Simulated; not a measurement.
# PBH4, revPBE: a self-consistent calculation at fixed positions

Program: an electronic-structure code (development build), plane waves with its own PAW datasets. The system is an isolated atom, molecule or cluster in a periodic box.

## Input

Lengths are in Å, energies in eV and positions fractional. Keys for the starting density, mixing and convergence are left out.

```yaml
crystal:
  lattice:
    - [10.222554, 0.0, 0.0]
    - [0.0, 10.890334, 0.0]
    - [0.0, 0.0, 11.682487]
  atoms:
    - { symbol: P, position: [0.485293588, 0.456604524, 0.424200897] }
    - { symbol: B, position: [0.474275621, 0.522000004, 0.564047393] }
    - { symbol: H, position: [0.587340096, 0.387356195, 0.444257155] }
    - { symbol: H, position: [0.53278993, 0.554516848, 0.361090786] }
    - { symbol: H, position: [0.412659904, 0.612643805, 0.584910466] }
    - { symbol: H, position: [0.520120083, 0.474319368, 0.638909214] }
kpoints:
  mp_grid: { grid: [1, 1, 1], shift: [0.0, 0.0, 0.0] }
magnetization:
  spin_polarized: false
scf:
  occupations: { method: cold, width: 0.0659 }
  lower_state_search: "off"
hamiltonian:
  pseudopotentials: { kind: paw }
  xc: revpbe
basis:
  ecutwfc: 420
```

## Result

- Free energy: -977.8494 eV per cell, -162.9749 eV per atom (its zero depends on the PAW datasets)
- Energy extrapolated to zero smearing: -977.8494 eV per cell
- Valence electrons: 12
- k-points at the start of the run: 1
- Spin: not polarised

Electrons near each atom are the smooth valence density's integral over a sphere (radii in Å: P 1.39, B 1.15, H 0.66). The spheres may overlap, only waves up to 11 Å⁻¹ are summed, and the values aren't ionic charges.

| Atom | Electrons |
|---|---|
| P 1 | 5.33 |
| B 2 | 3.36 |
| H 3 | 0.83 |
| H 4 | 0.75 |
| H 5 | 0.79 |
| H 6 | 0.86 |

Long-wave Fourier components of the smooth valence density, as its integral over the cell times exp(-iG·r), in electrons:

| h k l | d, Å | Re | Im |
|---|---|---|---|
| 0 0 1 | 11.682 | -9.75 | -0.82 |
| 0 1 0 | 10.890 | -10.6 | -0.69 |
| 1 0 0 | 10.223 | -10.8 | -0.63 |
| 0 1 1 | 7.966 | 7.69 | 1.29 |
| 0 1 -1 | 7.966 | 9.47 | -0.05 |
| 1 0 1 | 7.693 | 9.22 | 1.27 |
| 1 0 -1 | 7.693 | 8.38 | -0.17 |
| 1 1 0 | 7.453 | 10.1 | 1.16 |
| 1 -1 0 | 7.453 | 9.08 | -0.07 |
| 1 1 1 | 6.284 | -7.84 | -1.41 |
| 1 1 -1 | 6.284 | -8.70 | -0.67 |
| 1 -1 1 | 6.284 | -8.36 | -0.74 |
| 1 -1 -1 | 6.284 | -6.23 | 0.88 |
| 0 0 2 | 5.841 | 4.68 | 1.11 |

This state isn't known to be the ground state.
